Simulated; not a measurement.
# Pb2Tl4Zr2S8, r2SCAN: a self-consistent calculation at fixed positions

Program: an electronic-structure code (development build), plane waves with its own PAW datasets. The cell is strained, with displaced atoms. It was generated, and needn't be a real material.

## Input

Lengths are in Å, energies in eV and positions fractional. Keys for the starting density, mixing and convergence are left out.

```yaml
crystal:
  lattice:
    - [-0.009919, 8.176717, 0.018507]
    - [7.515642, -4.09769, 0.014251]
    - [2.127002, -0.017041, -6.330646]
  atoms:
    - { symbol: Pb, position: [0.636182, 0.006342, 0.754385] }
    - { symbol: Pb, position: [0.372442, 0.986135, 0.348718] }
    - { symbol: Tl, position: [0.626173, 0.465286, 0.784051] }
    - { symbol: Tl, position: [0.084826, 0.490599, 0.737689] }
    - { symbol: Tl, position: [0.435967, 0.519777, 0.258146] }
    - { symbol: Tl, position: [0.835258, 0.484715, 0.242728] }
    - { symbol: Zr, position: [0.186991, 0.012092, 0.791234] }
    - { symbol: Zr, position: [0.885036, 0.976819, 0.236386] }
    - { symbol: S, position: [0.192339, 0.211462, 0.993848] }
    - { symbol: S, position: [0.039822, 0.816619, 0.49277] }
    - { symbol: S, position: [0.812512, 0.790485, 0.995314] }
    - { symbol: S, position: [0.994784, 0.184755, 0.457129] }
    - { symbol: S, position: [0.457327, 0.230323, 0.554429] }
    - { symbol: S, position: [0.251988, 0.786294, 0.995032] }
    - { symbol: S, position: [0.561949, 0.810582, 0.449662] }
    - { symbol: S, position: [0.73737, 0.1863, 0.056394] }
kpoints:
  mp_grid: { grid: [3, 3, 3], shift: [0.0, 0.0, 0.5] }
magnetization:
  spin_polarized: false
scf:
  occupations: { method: fermi_dirac }
  lower_state_search: "off"
hamiltonian:
  pseudopotentials: { kind: paw }
  xc: r2scan
basis:
  ecutwfc: 500
```

## Result

- Free energy: -85325.6848 eV per cell, -5332.8553 eV per atom (its zero depends on the PAW datasets)
- Energy extrapolated to zero smearing: -85325.6840 eV per cell
- Valence electrons: 152
- k-points at the start of the run: 14
- Spin: not polarised

Electrons near each atom are the smooth valence density's integral over a sphere (radii in Å: Pb 1.40, Tl 1.40, Zr 1.40, S 1.32). The spheres may overlap, only waves up to 11 Å⁻¹ are summed, and the values aren't ionic charges.

| Atom | Electrons |
|---|---|
| Pb 1 | 11.90 |
| Pb 2 | 12.10 |
| Tl 3 | 11.22 |
| Tl 4 | 11.19 |
| Tl 5 | 11.23 |
| Tl 6 | 11.23 |
| Zr 7 | 10.18 |
| Zr 8 | 10.07 |
| S 9 | 5.45 |
| S 10 | 5.47 |
| S 11 | 5.45 |
| S 12 | 5.34 |
| S 13 | 5.59 |
| S 14 | 5.40 |
| S 15 | 5.42 |
| S 16 | 5.36 |

Long-wave Fourier components of the smooth valence density, as its integral over the cell times exp(-iG·r), in electrons:

| h k l | d, Å | Re | Im |
|---|---|---|---|
| 0 1 0 | 7.127 | 12.3 | -1.68 |
| 1 -1 0 | 7.095 | -0.69 | -9.02 |
| 1 0 0 | 7.090 | -3.76 | 4.79 |
| 0 0 1 | 6.337 | -1.31 | -1.15 |
| 0 1 1 | 5.715 | 1.56 | 0.20 |
| 1 -1 -1 | 5.157 | 1.73 | 9.07 |
| 1 0 1 | 5.131 | 11.3 | 6.03 |
| 1 0 -1 | 4.402 | 1.48 | 5.10 |
| 1 -1 1 | 4.388 | 6.99 | -7.82 |
| 0 1 -1 | 4.132 | -10.2 | -1.21 |
| 1 -2 0 | 4.110 | -2.46 | 4.63 |
| 1 1 0 | 4.107 | 0.54 | -6.61 |
| 2 -1 0 | 4.088 | -7.10 | 2.65 |
| 1 -2 -1 | 3.985 | 4.23 | -0.09 |

This state isn't known to be the ground state.
